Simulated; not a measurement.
# Ho2O8V2, r2SCAN: a self-consistent calculation at fixed positions

Program: an electronic-structure code (development build), plane waves with its own PAW datasets. The cell matches entry 1527820 of the Crystallography Open Database, at 1.000 times its volume per atom.

## Input

Lengths are in Å, energies in eV and positions fractional. Keys for the starting density, mixing and convergence are left out.

```yaml
crystal:
  lattice:
    - [-3.53, 3.53, 3.125]
    - [3.53, -3.53, 3.125]
    - [3.53, 3.53, -3.125]
  atoms:
    - { symbol: Ho, position: [0.0, 0.0, 0.0] }
    - { symbol: Ho, position: [0.75, 0.25, 0.5] }
    - { symbol: O, position: [0.54, 0.35, 0.19] }
    - { symbol: O, position: [0.1, 0.41, 0.31] }
    - { symbol: O, position: [0.16, 0.35, 0.81] }
    - { symbol: O, position: [0.1, 0.79, 0.69] }
    - { symbol: O, position: [0.21, 0.9, 0.31] }
    - { symbol: O, position: [0.65, 0.46, 0.81] }
    - { symbol: O, position: [0.59, 0.9, 0.69] }
    - { symbol: O, position: [0.65, 0.84, 0.19] }
    - { symbol: V, position: [0.5, 0.5, 0.0] }
    - { symbol: V, position: [0.25, 0.75, 0.5] }
kpoints:
  mp_grid: { grid: [4, 4, 4], shift: [0.5, 0.5, 0.5] }
magnetization:
  spin_polarized: false
scf:
  occupations: { method: gaussian, width: 0.1288 }
  lower_state_search: standard
hamiltonian:
  pseudopotentials: { kind: paw }
  xc: r2scan
basis:
  ecutwfc: 500
```

## Result

- Free energy: -33053.4169 eV per cell, -2754.4514 eV per atom (its zero depends on the PAW datasets)
- Energy extrapolated to zero smearing: -33053.2408 eV per cell
- Valence electrons: 116
- k-points at the start of the run: 32 (the crystal's symmetry wasn't imposed)
- Spin: not polarised

Electrons near each atom are the smooth valence density's integral over a sphere (radii in Å: Ho 1.40, O 0.95, V 1.40). The spheres may overlap, only waves up to 11 Å⁻¹ are summed, and the values aren't ionic charges.

| Atom | Electrons |
|---|---|
| Ho 1 | 18.80 |
| Ho 2 | 18.80 |
| O 3 | 5.84 |
| O 4 | 5.84 |
| O 5 | 5.84 |
| O 6 | 5.84 |
| O 7 | 5.84 |
| O 8 | 5.84 |
| O 9 | 5.84 |
| O 10 | 5.84 |
| V 11 | 16.02 |
| V 12 | 16.02 |

Long-wave Fourier components of the smooth valence density, as its integral over the cell times exp(-iG·r), in electrons:

| h k l | d, Å | Re | Im |
|---|---|---|---|
| 0 1 0 | 4.680 | 3.30 | -3.30 |
| 0 1 -1 | 4.680 | 3.30 | 3.30 |
| 1 0 0 | 4.680 | 3.30 | 3.30 |
| 1 0 -1 | 4.680 | 3.30 | -3.30 |
| 1 -1 1 | 3.530 | 52.9 | 0.00 |
| 1 -1 -1 | 3.530 | 52.9 | 0.00 |
| 0 1 1 | 2.818 | -0.78 | -0.78 |
| 0 1 -2 | 2.818 | -0.78 | 0.78 |
| 1 0 1 | 2.818 | -0.80 | 0.80 |
| 1 0 -2 | 2.818 | -0.80 | -0.80 |
| 1 -2 0 | 2.818 | -0.79 | 0.79 |
| 1 -2 1 | 2.818 | -0.79 | -0.79 |
| 2 -1 0 | 2.818 | -0.79 | 0.79 |
| 2 -1 -1 | 2.818 | -0.79 | -0.79 |

This state isn't known to be the ground state.
